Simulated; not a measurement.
# Cr3Ce, LDA: a self-consistent calculation at fixed positions

Program: an electronic-structure code (development build), plane waves with its own PAW datasets. The cell is a known structure type with other elements put in, at an estimated volume. It was generated, and needn't be a real material.

## Input

Lengths are in Å, energies in eV and positions fractional. Keys for the starting density, mixing and convergence are left out.

```yaml
crystal:
  lattice:
    - [0.0, 3.53303116, 3.53303116]
    - [3.53303116, 0.0, 3.53303116]
    - [3.53303116, 3.53303116, 0.0]
  atoms:
    - { symbol: Cr, position: [0.25, 0.25, 0.25], spin: -3.0 }
    - { symbol: Cr, position: [0.75, 0.75, 0.75], spin: -3.0 }
    - { symbol: Cr, position: [0.5, 0.5, 0.5], spin: -3.0 }
    - { symbol: Ce, position: [0.0, 0.0, 0.0], spin: 1.0 }
kpoints:
  mp_grid: { grid: [5, 5, 5], shift: [0.0, 0.0, 0.0] }
magnetization:
  spin_polarized: true
scf:
  occupations: { method: methfessel_paxton, width: 0.0189 }
  lower_state_search: "off"
hamiltonian:
  pseudopotentials: { kind: paw }
  xc: lda
basis:
  ecutwfc: 420
```

## Result

- Free energy: -16361.4924 eV per cell, -4090.3731 eV per atom (its zero depends on the PAW datasets)
- Energy extrapolated to zero smearing: -16361.4924 eV per cell
- Valence electrons: 54
- k-points at the start of the run: 10
- Spin: collinear
- Total spin moment of the cell: about -2.9 μB

Electrons near each atom are the smooth valence density's integral over a sphere (radii in Å: Cr 1.40, Ce 1.40). The spheres may overlap, only waves up to 11 Å⁻¹ are summed, and the values aren't ionic charges. The spin moments are the program's own, from other spheres that don't overlap.

| Atom | Electrons | Spin moment, μB |
|---|---|---|
| Cr 1 | 12.99 | -3.27 |
| Cr 2 | 12.99 | -3.27 |
| Cr 3 | 12.87 | 3.52 |
| Ce 4 | 9.39 | 0.24 |

Long-wave Fourier components of the smooth valence density, as its integral over the cell times exp(-iG·r), in electrons:

| h k l | d, Å | Re | Im |
|---|---|---|---|
| 1 1 1 | 4.080 | -4.19 | 0.00 |
| 0 0 1 | 4.080 | -4.19 | 0.00 |
| 0 1 0 | 4.080 | -4.19 | 0.00 |
| 1 0 0 | 4.080 | -4.19 | 0.00 |
| 0 1 1 | 3.533 | -4.53 | 0.00 |
| 1 0 1 | 3.533 | -4.53 | 0.00 |
| 1 1 0 | 3.533 | -4.53 | 0.00 |
| 1 1 2 | 2.498 | 27.6 | 0.00 |
| 1 2 1 | 2.498 | 27.6 | 0.00 |
| 1 -1 0 | 2.498 | 27.6 | 0.00 |
| 2 1 1 | 2.498 | 27.6 | 0.00 |
| 0 1 -1 | 2.498 | 27.6 | 0.00 |
| 1 0 -1 | 2.498 | 27.6 | 0.00 |
| 0 1 2 | 2.131 | -5.03 | 0.00 |

This state isn't known to be the ground state. An open f shell has many self-consistent states, and a run often ends in a higher one.
